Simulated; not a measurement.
# Ho2Si4Co2, PBE: a self-consistent calculation at fixed positions

Program: an electronic-structure code (development build), plane waves with its own PAW datasets. The cell is strained, with displaced atoms. It was generated, and needn't be a real material.

## Input

Lengths are in Å, energies in eV and positions fractional. Keys for the starting density, mixing and convergence are left out.

```yaml
crystal:
  lattice:
    - [3.711149, -0.055129, 0.047085]
    - [1.968103, -8.351264, -0.041947]
    - [-0.04663, -0.031774, -4.035258]
  atoms:
    - { symbol: Ho, position: [0.089604, 0.794019, 0.732144], spin: 4.0 }
    - { symbol: Ho, position: [0.923776, 0.217083, 0.248903], spin: -4.0 }
    - { symbol: Si, position: [0.225468, 0.499443, 0.206254], spin: 0.0 }
    - { symbol: Si, position: [0.724897, 0.502189, 0.745842], spin: 0.0 }
    - { symbol: Si, position: [0.477499, 0.094741, 0.748802], spin: 0.0 }
    - { symbol: Si, position: [0.528516, 0.89665, 0.24382], spin: 0.0 }
    - { symbol: Co, position: [0.683356, 0.644797, 0.263581], spin: 3.0 }
    - { symbol: Co, position: [0.306942, 0.373293, 0.750649], spin: -3.0 }
kpoints:
  mp_grid: { grid: [5, 2, 5], shift: [0.0, 0.5, 0.5] }
magnetization:
  spin_polarized: true
scf:
  occupations: { method: cold, width: 0.287 }
hamiltonian:
  pseudopotentials: { kind: paw }
  xc: pbe
basis:
  ecutwfc: 420
```

## Result

- Free energy: -35438.6088 eV per cell, -4429.8261 eV per atom (its zero depends on the PAW datasets)
- Energy extrapolated to zero smearing: -35438.6111 eV per cell
- Valence electrons: 92
- k-points at the start of the run: 25
- Spin: collinear
- Total spin moment of the cell: about 0.0 μB

Electrons near each atom are the smooth valence density's integral over a sphere (radii in Å: Ho 1.40, Si 1.40, Co 1.39). The spheres may overlap, only waves up to 11 Å⁻¹ are summed, and the values aren't ionic charges. The spin moments are the program's own, from other spheres that don't overlap.

| Atom | Electrons | Spin moment, μB |
|---|---|---|
| Ho 1 | 19.00 | 3.69 |
| Ho 2 | 18.97 | -3.69 |
| Si 3 | 4.12 | 0.00 |
| Si 4 | 4.09 | 0.00 |
| Si 5 | 3.45 | 0.00 |
| Si 6 | 3.69 | 0.00 |
| Co 7 | 17.52 | 0.04 |
| Co 8 | 17.56 | -0.03 |

Long-wave Fourier components of the smooth valence density, as its integral over the cell times exp(-iG·r), in electrons:

| h k l | d, Å | Re | Im |
|---|---|---|---|
| 0 1 0 | 8.320 | -13.3 | 1.08 |
| 0 2 0 | 4.160 | -27.1 | 2.50 |
| 0 0 1 | 4.034 | -2.29 | 0.04 |
| 0 1 1 | 3.653 | -6.81 | -2.91 |
| 1 1 0 | 3.643 | 5.50 | -1.32 |
| 0 1 -1 | 3.607 | 6.43 | -2.45 |
| 1 0 0 | 3.599 | 12.5 | -1.36 |
| 1 2 0 | 3.125 | 9.17 | -0.50 |
| 1 -1 0 | 3.043 | 15.1 | 2.25 |
| 0 2 1 | 2.920 | -33.1 | 4.27 |
| 0 2 -1 | 2.873 | 36.2 | -3.52 |
| 0 3 0 | 2.773 | 0.98 | -1.74 |
| 1 1 -1 | 2.732 | 38.0 | -1.96 |
| 1 0 -1 | 2.723 | -33.9 | -0.27 |

This state isn't known to be the ground state. An open f shell has many self-consistent states, and a run often ends in a higher one.
